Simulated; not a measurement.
# Tl2Na2, PBE with spin-orbit coupling: a self-consistent calculation at fixed positions

Program: an electronic-structure code (development build), plane waves with its own PAW datasets. The cell is a known structure type with other elements put in, at an estimated volume, with no exact symmetry. It was generated, and needn't be a real material.

## Input

Lengths are in Å, energies in eV and positions fractional. Keys for the starting density, mixing and convergence are left out.

```yaml
crystal:
  lattice:
    - [0.01334361, 3.71579546, 3.68507529]
    - [3.70293964, 7.691e-05, 3.698343]
    - [3.68497206, 3.71109458, 0.01804449]
  atoms:
    - { symbol: Tl, position: [0.520657, 0.505975, 0.494423] }
    - { symbol: Tl, position: [0.764422, 0.754485, 0.740567] }
    - { symbol: Na, position: [0.986609, 0.98228, 0.005391] }
    - { symbol: Na, position: [0.251407, 0.273669, 0.248548] }
kpoints:
  mp_grid: { grid: [4, 4, 4], shift: [0.5, 0.5, 0.0] }
magnetization:
  noncollinear: true
  spin_orbit: true
scf:
  occupations: { method: methfessel_paxton, width: 0.0153 }
hamiltonian:
  pseudopotentials: { kind: paw_fr }
  xc: pbe
basis:
  ecutwfc: 420
```

## Result

- Free energy: -25933.3747 eV per cell, -6483.3437 eV per atom (its zero depends on the PAW datasets)
- Energy extrapolated to zero smearing: -25933.3747 eV per cell
- Valence electrons: 44
- k-points at the start of the run: 32
- Spin: spinor wavefunctions, with every site's spin moment under 0.01 μB

Electrons near each atom are the smooth valence density's integral over a sphere (radii in Å: Tl 1.40, Na 1.40). The spheres may overlap, only waves up to 11 Å⁻¹ are summed, and the values aren't ionic charges.

| Atom | Electrons |
|---|---|
| Tl 1 | 11.34 |
| Tl 2 | 11.34 |
| Na 3 | 8.30 |
| Na 4 | 8.29 |

Long-wave Fourier components of the smooth valence density, as its integral over the cell times exp(-iG·r), in electrons:

| h k l | d, Å | Re | Im |
|---|---|---|---|
| 1 1 1 | 4.278 | -1.35 | 0.50 |
| 0 1 0 | 4.278 | -2.76 | 3.14 |
| 1 0 0 | 4.257 | -1.02 | 3.66 |
| 0 0 1 | 4.250 | -2.32 | 1.25 |
| 1 0 1 | 3.713 | -0.04 | -0.18 |
| 0 1 1 | 3.687 | 0.05 | 1.27 |
| 1 1 0 | 3.683 | -0.11 | 2.12 |
| 1 -1 0 | 2.618 | 24.0 | -0.20 |
| 1 2 1 | 2.617 | 23.5 | -1.64 |
| 2 1 1 | 2.616 | 23.6 | -1.83 |
| 1 1 2 | 2.615 | 23.9 | -0.64 |
| 0 1 -1 | 2.613 | 23.9 | -1.01 |
| 1 0 -1 | 2.595 | 23.7 | -1.18 |
| 2 1 2 | 2.238 | 0.72 | 1.12 |

This state isn't known to be the ground state.
